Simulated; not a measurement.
# Br4, r2SCAN: a self-consistent calculation at fixed positions

Program: an electronic-structure code (development build), plane waves with its own PAW datasets. The cell matches entry 9008594 of the Crystallography Open Database, at 0.974 times its volume per atom.

## Input

Lengths are in Å, energies in eV and positions fractional. Keys for the starting density, mixing and convergence are left out.

```yaml
crystal:
  lattice:
    - [-3.305566, 0.0, 2.22023]
    - [0.0, -8.64304, 0.0]
    - [3.305566, 0.0, 2.22023]
  atoms:
    - { symbol: Br, position: [0.135, 0.89, 0.135] }
    - { symbol: Br, position: [0.635, 0.61, 0.635] }
    - { symbol: Br, position: [0.865, 0.11, 0.865] }
    - { symbol: Br, position: [0.365, 0.39, 0.365] }
kpoints:
  mp_grid: { grid: [5, 2, 5], shift: [0.5, 0.5, 0.5] }
magnetization:
  spin_polarized: false
scf:
  occupations: { method: fermi_dirac }
  lower_state_search: "off"
hamiltonian:
  pseudopotentials: { kind: paw }
  xc: r2scan
basis:
  ecutwfc: 500
```

## Result

- Free energy: -11171.2992 eV per cell, -2792.8248 eV per atom (its zero depends on the PAW datasets)
- Energy extrapolated to zero smearing: -11171.2991 eV per cell
- Valence electrons: 28
- k-points at the start of the run: 9
- Spin: not polarised

Electrons near each atom are the smooth valence density's integral over a sphere (radii in Å: Br 1.40). The spheres may overlap, only waves up to 11 Å⁻¹ are summed, and the values aren't ionic charges.

| Atom | Electrons |
|---|---|
| Br 1 | 6.07 |
| Br 2 | 6.07 |
| Br 3 | 6.07 |
| Br 4 | 6.07 |

Long-wave Fourier components of the smooth valence density, as its integral over the cell times exp(-iG·r), in electrons:

| h k l | d, Å | Re | Im |
|---|---|---|---|
| 0 2 0 | 4.322 | 3.41 | 0.00 |
| 0 1 1 | 3.391 | 6.82 | 0.00 |
| 0 1 -1 | 3.391 | 6.82 | 0.00 |
| 1 1 0 | 3.391 | 6.82 | 0.00 |
| 1 -1 0 | 3.391 | 6.82 | 0.00 |
| 1 0 -1 | 3.306 | 12.7 | 0.00 |
| 0 2 1 | 2.804 | 7.26 | 0.00 |
| 0 2 -1 | 2.804 | -7.26 | 0.00 |
| 1 2 0 | 2.804 | 7.26 | 0.00 |
| 1 -2 0 | 2.804 | -7.26 | 0.00 |
| 1 2 -1 | 2.626 | 1.66 | 0.00 |
| 1 -2 -1 | 2.626 | 1.66 | 0.00 |
| 0 3 1 | 2.270 | -2.16 | 0.00 |
| 0 3 -1 | 2.270 | -2.16 | 0.00 |

This state isn't known to be the ground state.
